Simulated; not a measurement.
# Cd4Au4Eu4, r2SCAN: a self-consistent calculation at fixed positions

Program: an electronic-structure code (development build), plane waves with its own PAW datasets. The cell is strained, with displaced atoms. It was generated, and needn't be a real material.

## Input

Lengths are in Å, energies in eV and positions fractional. Keys for the starting density, mixing and convergence are left out.

```yaml
crystal:
  lattice:
    - [7.563052, 0.035538, -0.013724]
    - [0.021204, 4.426652, -0.003112]
    - [-0.015966, -0.006069, 8.834809]
  atoms:
    - { symbol: Cd, position: [0.145496, 0.246354, 0.064278] }
    - { symbol: Cd, position: [0.351445, 0.799022, 0.561818] }
    - { symbol: Cd, position: [0.638847, 0.243404, 0.434657] }
    - { symbol: Cd, position: [0.869196, 0.752606, 0.934715] }
    - { symbol: Au, position: [0.25714, 0.252121, 0.372783] }
    - { symbol: Au, position: [0.222985, 0.77384, 0.871315] }
    - { symbol: Au, position: [0.749348, 0.25414, 0.133195] }
    - { symbol: Au, position: [0.746964, 0.733723, 0.61526] }
    - { symbol: Eu, position: [0.040245, 0.24132, 0.678378] }
    - { symbol: Eu, position: [0.470104, 0.75514, 0.185523] }
    - { symbol: Eu, position: [0.528329, 0.242465, 0.810919] }
    - { symbol: Eu, position: [0.974022, 0.735566, 0.321651] }
kpoints:
  mp_grid: { grid: [3, 4, 2], shift: [0.5, 0.0, 0.5] }
magnetization:
  spin_polarized: false
scf:
  occupations: { method: fermi_dirac }
  lower_state_search: standard
hamiltonian:
  pseudopotentials: { kind: paw }
  xc: r2scan
basis:
  ecutwfc: 500
```

## Result

- Free energy: -120825.7843 eV per cell, -10068.8154 eV per atom (its zero depends on the PAW datasets)
- Energy extrapolated to zero smearing: -120825.4795 eV per cell
- Valence electrons: 224
- k-points at the start of the run: 12
- Spin: not polarised

Electrons near each atom are the smooth valence density's integral over a sphere (radii in Å: Cd 1.40, Au 1.40, Eu 1.40). The spheres may overlap, only waves up to 11 Å⁻¹ are summed, and the values aren't ionic charges.

| Atom | Electrons |
|---|---|
| Cd 1 | 18.80 |
| Cd 2 | 18.84 |
| Cd 3 | 18.83 |
| Cd 4 | 18.79 |
| Au 5 | 17.95 |
| Au 6 | 17.95 |
| Au 7 | 17.91 |
| Au 8 | 17.91 |
| Eu 9 | 14.69 |
| Eu 10 | 14.68 |
| Eu 11 | 14.66 |
| Eu 12 | 14.68 |

Long-wave Fourier components of the smooth valence density, as its integral over the cell times exp(-iG·r), in electrons:

| h k l | d, Å | Re | Im |
|---|---|---|---|
| 0 0 1 | 8.835 | -3.26 | -1.46 |
| 1 0 0 | 7.563 | 2.60 | -3.02 |
| 1 0 -1 | 5.755 | 19.4 | -4.04 |
| 1 0 1 | 5.735 | 23.2 | 2.27 |
| 0 1 0 | 4.426 | 6.97 | -1.01 |
| 0 0 2 | 4.417 | 11.3 | 0.40 |
| 0 1 -1 | 3.960 | 20.6 | -3.98 |
| 0 1 1 | 3.955 | -23.5 | 4.48 |
| 1 1 0 | 3.836 | -4.51 | -2.15 |
| 1 0 -2 | 3.820 | -12.3 | -2.21 |
| 1 0 2 | 3.808 | 16.7 | 3.07 |
| 1 -1 0 | 3.804 | -3.02 | -12.6 |
| 2 0 0 | 3.781 | -24.9 | -5.70 |
| 1 1 -1 | 3.523 | 0.76 | 3.33 |

This state isn't known to be the ground state.
